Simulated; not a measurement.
# I2N2Rb4, a composed functional: a self-consistent calculation at fixed positions

Program: an electronic-structure code (development build), plane waves with its own PAW datasets. The cell is a known structure type with other elements put in, at an estimated volume. It was generated, and needn't be a real material.

## Input

Lengths are in Å, energies in eV and positions fractional. Keys for the starting density, mixing and convergence are left out.

```yaml
crystal:
  lattice:
    - [2.103089, 3.642652, 0.0]
    - [-2.103089, 3.642652, 0.0]
    - [0.0, 0.0, 24.06448]
  atoms:
    - { symbol: I, position: [0.3333, 0.3334, 0.75] }
    - { symbol: I, position: [0.6666, 0.6667, 0.25] }
    - { symbol: "N", position: [0.0, 0.0, 0.0] }
    - { symbol: "N", position: [0.0, 0.0, 0.5] }
    - { symbol: Rb, position: [0.3333, 0.3334, 0.0826] }
    - { symbol: Rb, position: [0.6666, 0.6667, 0.5826] }
    - { symbol: Rb, position: [0.3333, 0.3334, 0.4174] }
    - { symbol: Rb, position: [0.6667, 0.6667, 0.9174] }
kpoints:
  mp_grid: { grid: [5, 5, 1], shift: [0.0, 0.0, 0.0] }
magnetization:
  spin_polarized: false
scf:
  occupations: { method: fermi_dirac, width: 0.0365 }
  lower_state_search: "off"
hamiltonian:
  pseudopotentials: { kind: paw }
  xc: { exchange: r2scan, correlation: pbe }
basis:
  ecutwfc: 500
```

## Result

- Free energy: -28930.6922 eV per cell, -3616.3365 eV per atom (its zero depends on the PAW datasets)
- Energy extrapolated to zero smearing: -28930.6533 eV per cell
- Valence electrons: 80
- k-points at the start of the run: 13
- Spin: not polarised

Electrons near each atom are the smooth valence density's integral over a sphere (radii in Å: I 1.40, N 1.02, Rb 1.40). The spheres may overlap, only waves up to 11 Å⁻¹ are summed, and the values aren't ionic charges.

| Atom | Electrons |
|---|---|
| I 1 | 14.98 |
| I 2 | 14.98 |
| N 3 | 4.33 |
| N 4 | 4.33 |
| Rb 5 | 7.46 |
| Rb 6 | 7.46 |
| Rb 7 | 7.46 |
| Rb 8 | 7.46 |

Long-wave Fourier components of the smooth valence density, as its integral over the cell times exp(-iG·r), in electrons:

| h k l | d, Å | Re | Im |
|---|---|---|---|
| 0 0 2 | 12.032 | -5.93 | 0.00 |
| 0 0 4 | 6.016 | 26.1 | 0.00 |
| 0 0 6 | 4.011 | -38.8 | 0.00 |
| 0 1 0 | 3.643 | -14.0 | 0.01 |
| 1 0 0 | 3.643 | -14.0 | -0.01 |
| 1 1 0 | 3.643 | -14.0 | 0.00 |
| 0 1 1 | 3.602 | 11.3 | 0.00 |
| 0 1 -1 | 3.602 | -11.3 | 0.00 |
| 1 0 1 | 3.602 | 11.3 | 0.01 |
| 1 0 -1 | 3.602 | -11.3 | 0.00 |
| 1 1 1 | 3.602 | -11.3 | 0.00 |
| 1 1 -1 | 3.602 | 11.3 | 0.00 |
| 0 1 2 | 3.486 | 14.1 | 0.00 |
| 0 1 -2 | 3.486 | 14.1 | 0.00 |

This state isn't known to be the ground state.
